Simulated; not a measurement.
# PdEu, r2SCAN: a self-consistent calculation at fixed positions

Program: an electronic-structure code (development build), plane waves with its own PAW datasets. The cell is a known structure type with other elements put in, at an estimated volume. It was generated, and needn't be a real material.

## Input

Lengths are in Å, energies in eV and positions fractional. Keys for the starting density, mixing and convergence are left out.

```yaml
crystal:
  lattice:
    - [1.626, 2.816313, 0.0]
    - [-1.626, 2.816313, 0.0]
    - [0.0, 0.0, 5.397656]
  atoms:
    - { symbol: Pd, position: [0.0, 0.0, 0.0] }
    - { symbol: Eu, position: [0.3333, 0.3334, 0.5] }
kpoints:
  mp_grid: { grid: [6, 6, 4], shift: [0.0, 0.0, 0.0] }
magnetization:
  spin_polarized: false
scf:
  occupations: { method: gaussian, width: 0.012 }
  lower_state_search: standard
hamiltonian:
  pseudopotentials: { kind: paw }
  xc: r2scan
basis:
  ecutwfc: 500
```

## Result

- Free energy: -15758.4744 eV per cell, -7879.2372 eV per atom (its zero depends on the PAW datasets)
- Energy extrapolated to zero smearing: -15758.4743 eV per cell
- Valence electrons: 35
- k-points at the start of the run: 76 (the crystal's symmetry wasn't imposed)
- Spin: not polarised

Electrons near each atom are the smooth valence density's integral over a sphere (radii in Å: Pd 1.40, Eu 1.40). The spheres may overlap, only waves up to 11 Å⁻¹ are summed, and the values aren't ionic charges.

| Atom | Electrons |
|---|---|
| Pd 1 | 17.05 |
| Eu 2 | 14.86 |

Long-wave Fourier components of the smooth valence density, as the integral over the cell of the density times exp(-iG·r), in electrons:

| h k l | d, Å | Re | Im |
|---|---|---|---|
| 0 0 1 | 5.398 | 1.89 | 0.00 |
| 0 1 0 | 2.816 | 6.58 | -7.80 |
| 1 0 0 | 2.816 | 6.58 | -7.80 |
| 1 1 0 | 2.816 | 6.58 | 7.80 |
| 0 0 2 | 2.699 | 19.4 | 0.00 |
| 0 1 1 | 2.497 | 13.8 | 6.89 |
| 0 1 -1 | 2.497 | 13.8 | 6.92 |
| 1 0 1 | 2.497 | 13.8 | 6.89 |
| 1 0 -1 | 2.497 | 13.8 | 6.92 |
| 1 1 1 | 2.497 | 13.8 | -6.92 |
| 1 1 -1 | 2.497 | 13.8 | -6.89 |
| 0 1 2 | 1.949 | 4.29 | -4.90 |
| 0 1 -2 | 1.949 | 4.28 | -4.93 |
| 1 0 2 | 1.949 | 4.29 | -4.90 |

This state isn't known to be the ground state. Spin polarisation was switched off, and a magnetic state may lie much lower.
